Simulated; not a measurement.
# CsTa3O10Ca2, r2SCAN: a self-consistent calculation at fixed positions

Program: an electronic-structure code (development build), plane waves with its own PAW datasets. The cell matches entry 1522043 of the Crystallography Open Database, at 1.000 times its volume per atom.

## Input

Lengths are in Å, energies in eV and positions fractional. Keys for the starting density, mixing and convergence are left out.

```yaml
crystal:
  lattice:
    - [3.8659, 0.0, 0.0]
    - [0.0, 3.8659, 0.0]
    - [0.0, 0.0, 15.2538]
  atoms:
    - { symbol: Cs, position: [0.5, 0.5, 0.5] }
    - { symbol: Ta, position: [0.0, 0.0, 0.0] }
    - { symbol: Ta, position: [0.0, 0.0, 0.2788] }
    - { symbol: Ta, position: [0.0, 0.0, 0.7212] }
    - { symbol: O, position: [0.0, 0.5, 0.255] }
    - { symbol: O, position: [0.5, 0.0, 0.255] }
    - { symbol: O, position: [0.0, 0.5, 0.745] }
    - { symbol: O, position: [0.5, 0.0, 0.745] }
    - { symbol: O, position: [0.0, 0.0, 0.125] }
    - { symbol: O, position: [0.0, 0.0, 0.875] }
    - { symbol: O, position: [0.0, 0.0, 0.391] }
    - { symbol: O, position: [0.0, 0.0, 0.609] }
    - { symbol: Ca, position: [0.5, 0.5, 0.146] }
    - { symbol: Ca, position: [0.5, 0.5, 0.854] }
    - { symbol: O, position: [0.0, 0.5, 0.0] }
    - { symbol: O, position: [0.5, 0.0, 0.0] }
kpoints:
  mp_grid: { grid: [5, 5, 2], shift: [0.5, 0.5, 0.0] }
magnetization:
  spin_polarized: false
scf:
  occupations: { method: fermi_dirac }
  lower_state_search: "off"
hamiltonian:
  pseudopotentials: { kind: paw }
  xc: r2scan
basis:
  ecutwfc: 500
```

## Result

- Free energy: -44871.9632 eV per cell, -2804.4977 eV per atom (its zero depends on the PAW datasets)
- Energy extrapolated to zero smearing: -44871.9632 eV per cell
- Valence electrons: 128
- k-points at the start of the run: 12
- Spin: not polarised

Electrons near each atom are the smooth valence density's integral over a sphere (radii in Å: Cs 1.40, Ta 1.40, O 0.95, Ca 1.40). The spheres may overlap, only waves up to 11 Å⁻¹ are summed, and the values aren't ionic charges.

| Atom | Electrons |
|---|---|
| Cs 1 | 6.69 |
| Ta 2 | 12.45 |
| Ta 3 | 12.43 |
| Ta 4 | 12.43 |
| O 5 | 5.87 |
| O 6 | 5.87 |
| O 7 | 5.87 |
| O 8 | 5.87 |
| O 9 | 5.81 |
| O 10 | 5.81 |
| O 11 | 5.85 |
| O 12 | 5.85 |
| Ca 13 | 8.35 |
| Ca 14 | 8.35 |
| O 15 | 5.89 |
| O 16 | 5.89 |

Long-wave Fourier components of the smooth valence density, as its integral over the cell times exp(-iG·r), in electrons:

| h k l | d, Å | Re | Im |
|---|---|---|---|
| 0 0 1 | 15.254 | 21.6 | 0.00 |
| 0 0 2 | 7.627 | -16.3 | 0.00 |
| 0 0 3 | 5.085 | 10.0 | 0.00 |
| 0 1 0 | 3.866 | 27.3 | 0.00 |
| 1 0 0 | 3.866 | 27.3 | 0.00 |
| 0 0 4 | 3.813 | 23.9 | 0.00 |
| 0 1 1 | 3.747 | 0.75 | 0.00 |
| 0 1 -1 | 3.747 | 0.75 | 0.00 |
| 1 0 1 | 3.747 | 0.75 | 0.00 |
| 1 0 -1 | 3.747 | 0.75 | 0.00 |
| 0 1 2 | 3.448 | -4.99 | 0.00 |
| 0 1 -2 | 3.448 | -4.99 | 0.00 |
| 1 0 2 | 3.448 | -4.99 | 0.00 |
| 1 0 -2 | 3.448 | -4.99 | 0.00 |

This state isn't known to be the ground state.
